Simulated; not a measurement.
# Cu2Si2Sm2, PBE +U with spin-orbit coupling: a self-consistent calculation at fixed positions

Program: an electronic-structure code (development build), plane waves with its own PAW datasets. The cell matches entry 1542216 of the Crystallography Open Database, at 0.997 times its volume per atom.

## Input

Lengths are in Å, energies in eV and positions fractional. Keys for the starting density, mixing and convergence are left out.

```yaml
crystal:
  lattice:
    - [4.181114, 0.0, 0.0]
    - [-2.090557, 3.620954, 0.0]
    - [0.0, 0.0, 7.661878]
  atoms:
    - { symbol: Cu, position: [0.3333, 0.6667, 0.25] }
    - { symbol: Cu, position: [0.6666, 0.3333, 0.75] }
    - { symbol: Si, position: [0.3333, 0.6667, 0.75] }
    - { symbol: Si, position: [0.6666, 0.3333, 0.25] }
    - { symbol: Sm, position: [0.0, 0.0, 0.0] }
    - { symbol: Sm, position: [0.0, 0.0, 0.5] }
kpoints:
  mp_grid: { grid: [5, 5, 3], shift: [0.0, 0.0, 0.0] }
magnetization:
  noncollinear: true
  spin_orbit: true
scf:
  occupations: { method: fermi_dirac }
hamiltonian:
  pseudopotentials: { kind: paw_fr }
  xc: pbe
  hubbard:
    projectors: all-electron-ortho-atomic
    sites: [{ species: Sm, l: f, u: 6.19, j: 0.43 }]
basis:
  ecutwfc: 420
```

## Result

- Free energy: -31024.9600 eV per cell, -5170.8267 eV per atom (its zero depends on the PAW datasets)
- Energy extrapolated to zero smearing: -31024.8493 eV per cell
- Valence electrons: 78
- k-points at the start of the run: 18
- Spin: spinor wavefunctions, with every site's spin moment under 0.01 μB

Electrons near each atom are the smooth valence density's integral over a sphere (radii in Å: Cu 1.40, Si 1.40, Sm 1.40). The spheres may overlap, only waves up to 11 Å⁻¹ are summed, and the values aren't ionic charges.

| Atom | Electrons |
|---|---|
| Cu 1 | 18.75 |
| Cu 2 | 18.75 |
| Si 3 | 3.42 |
| Si 4 | 3.42 |
| Sm 5 | 13.84 |
| Sm 6 | 13.84 |

Eigenvalues of the Hubbard occupation matrices (spin and orbital together):

- Sm 5 4f: 0.00 0.00 0.00 0.00 0.00 0.00 0.00 0.00 0.93 0.93 0.96 0.96 0.97 0.97
- Sm 6 4f: 0.00 0.00 0.00 0.00 0.00 0.00 0.00 0.00 0.93 0.93 0.96 0.96 0.97 0.97

Long-wave Fourier components of the smooth valence density, as its integral over the cell times exp(-iG·r), in electrons:

| h k l | d, Å | Re | Im |
|---|---|---|---|
| 0 0 2 | 3.831 | -14.3 | 0.00 |
| 0 1 0 | 3.621 | 3.18 | 0.00 |
| 1 0 0 | 3.621 | 3.17 | -0.01 |
| 1 -1 0 | 3.621 | 3.17 | -0.01 |
| 0 1 1 | 3.274 | 23.8 | 0.00 |
| 0 1 -1 | 3.274 | -23.8 | 0.00 |
| 1 0 1 | 3.274 | -23.8 | -0.01 |
| 1 0 -1 | 3.274 | 23.8 | 0.01 |
| 1 -1 1 | 3.274 | 23.8 | 0.01 |
| 1 -1 -1 | 3.274 | -23.8 | -0.01 |
| 0 1 2 | 2.631 | 29.6 | 0.00 |
| 0 1 -2 | 2.631 | 29.6 | 0.00 |
| 1 0 2 | 2.631 | 29.6 | 0.00 |
| 1 0 -2 | 2.631 | 29.6 | 0.00 |

A later search on this cell and these settings reached a lower state, so the state above isn't the ground state. An open f shell has many self-consistent states, and a run often ends in a higher one.
